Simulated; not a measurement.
# O, a composed functional: a self-consistent calculation at fixed positions

Program: an electronic-structure code (development build), plane waves with its own PAW datasets. The system is an isolated atom, molecule or cluster in a periodic box.

## Input

Lengths are in Å, energies in eV and positions fractional. Keys for the starting density, mixing and convergence are left out.

```yaml
crystal:
  lattice:
    - [10.403008, 0.0, 0.0]
    - [0.0, 10.033508, 0.0]
    - [0.0, 0.0, 10.518227]
  atoms:
    - { symbol: O, position: [0.5, 0.5, 0.5], spin: 2.0 }
kpoints:
  mp_grid: { grid: [1, 1, 1], shift: [0.0, 0.0, 0.0] }
magnetization:
  spin_polarized: true
scf:
  occupations: { method: fermi_dirac, width: 0.0215 }
hamiltonian:
  pseudopotentials: { kind: paw }
  xc: { exchange: pbe, correlation: pbe }
basis:
  ecutwfc: 420
```

## Result

- Free energy: -561.8435 eV per cell, -561.8435 eV per atom (its zero depends on the PAW datasets)
- Energy extrapolated to zero smearing: -561.8435 eV per cell
- Valence electrons: 6
- k-points at the start of the run: 1 (the crystal's symmetry wasn't imposed)
- Spin: collinear
- Total spin moment of the cell: about 2.0 μB

Electrons near each atom are the smooth valence density's integral over a sphere (radii in Å: O 0.95). The spheres may overlap, only waves up to 11 Å⁻¹ are summed, and the values aren't ionic charges. The spin moments are the program's own, from other spheres that don't overlap.

| Atom | Electrons | Spin moment, μB |
|---|---|---|
| O 1 | 5.02 | 2.00 |

Long-wave Fourier components of the smooth valence density, as its integral over the cell times exp(-iG·r), in electrons:

| h k l | d, Å | Re | Im |
|---|---|---|---|
| 0 0 1 | 10.518 | -5.79 | 0.00 |
| 1 0 0 | 10.403 | -5.82 | 0.00 |
| 0 1 0 | 10.034 | -5.80 | 0.00 |
| 1 0 1 | 7.396 | 5.65 | 0.00 |
| 1 0 -1 | 7.396 | 5.59 | 0.00 |
| 0 1 1 | 7.260 | 5.64 | 0.00 |
| 0 1 -1 | 7.260 | 5.58 | 0.00 |
| 1 1 0 | 7.222 | 5.62 | 0.00 |
| 1 -1 0 | 7.222 | 5.64 | 0.00 |
| 1 1 1 | 5.954 | -5.48 | 0.00 |
| 1 1 -1 | 5.954 | -5.38 | 0.00 |
| 1 -1 1 | 5.954 | -5.45 | 0.00 |
| 1 -1 -1 | 5.954 | -5.45 | 0.00 |
| 0 0 2 | 5.259 | 5.23 | 0.00 |

This state isn't known to be the ground state.
